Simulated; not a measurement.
# Sb2Li4, PBE: a self-consistent calculation at fixed positions

Program: an electronic-structure code (development build), plane waves with its own PAW datasets. The cell is a known structure type with other elements put in, then strained and with its atoms displaced. It was generated, and needn't be a real material.

## Input

Lengths are in Å, energies in eV and positions fractional. Keys for the starting density, mixing and convergence are left out.

```yaml
crystal:
  lattice:
    - [0.021293, 4.053515, 0.008329]
    - [4.044458, 0.021293, -0.000917]
    - [2.034477, 2.02285, -6.996979]
  atoms:
    - { symbol: Sb, position: [0.130226, 0.130997, 0.740639] }
    - { symbol: Li, position: [0.668629, 0.657601, 0.681946] }
    - { symbol: Li, position: [0.30633, 0.32361, 0.34338] }
    - { symbol: Li, position: [0.521913, 0.012668, 0.000927] }
    - { symbol: Li, position: [0.016419, 0.503692, 0.006042] }
    - { symbol: Sb, position: [0.875934, 0.851429, 0.290595] }
kpoints:
  mp_grid: { grid: [5, 5, 3], shift: [0.0, 0.0, 0.5] }
magnetization:
  spin_polarized: false
scf:
  occupations: { method: cold, width: 0.129 }
  lower_state_search: "off"
hamiltonian:
  pseudopotentials: { kind: paw }
  xc: pbe
basis:
  ecutwfc: 420
```

## Result

- Free energy: -13790.0334 eV per cell, -2298.3389 eV per atom (its zero depends on the PAW datasets)
- Energy extrapolated to zero smearing: -13790.0317 eV per cell
- Valence electrons: 42
- k-points at the start of the run: 38
- Spin: not polarised

Electrons near each atom are the smooth valence density's integral over a sphere (radii in Å: Sb 1.40, Li 1.40). The spheres may overlap, only waves up to 11 Å⁻¹ are summed, and the values aren't ionic charges.

| Atom | Electrons |
|---|---|
| Sb 1 | 13.14 |
| Li 2 | 2.71 |
| Li 3 | 2.71 |
| Li 4 | 2.82 |
| Li 5 | 2.81 |
| Sb 6 | 13.11 |

Long-wave Fourier components of the smooth valence density, as its integral over the cell times exp(-iG·r), in electrons:

| h k l | d, Å | Re | Im |
|---|---|---|---|
| 0 0 1 | 7.001 | -1.48 | 0.51 |
| 1 0 0 | 3.898 | 13.3 | -0.36 |
| 1 0 1 | 3.889 | 10.3 | -1.50 |
| 0 1 1 | 3.886 | 12.0 | -0.61 |
| 0 1 0 | 3.885 | 11.6 | 0.51 |
| 0 0 2 | 3.500 | -16.8 | 3.89 |
| 1 0 -1 | 3.067 | -10.9 | -0.44 |
| 0 1 2 | 3.057 | -11.3 | 1.79 |
| 0 1 -1 | 3.056 | -11.6 | -2.01 |
| 1 0 2 | 3.054 | -11.8 | 3.06 |
| 1 1 1 | 2.878 | 16.9 | -0.14 |
| 1 -1 0 | 2.848 | 16.7 | -0.93 |
| 1 1 0 | 2.664 | -7.11 | 0.26 |
| 1 1 2 | 2.659 | -7.96 | 1.31 |

This state isn't known to be the ground state.
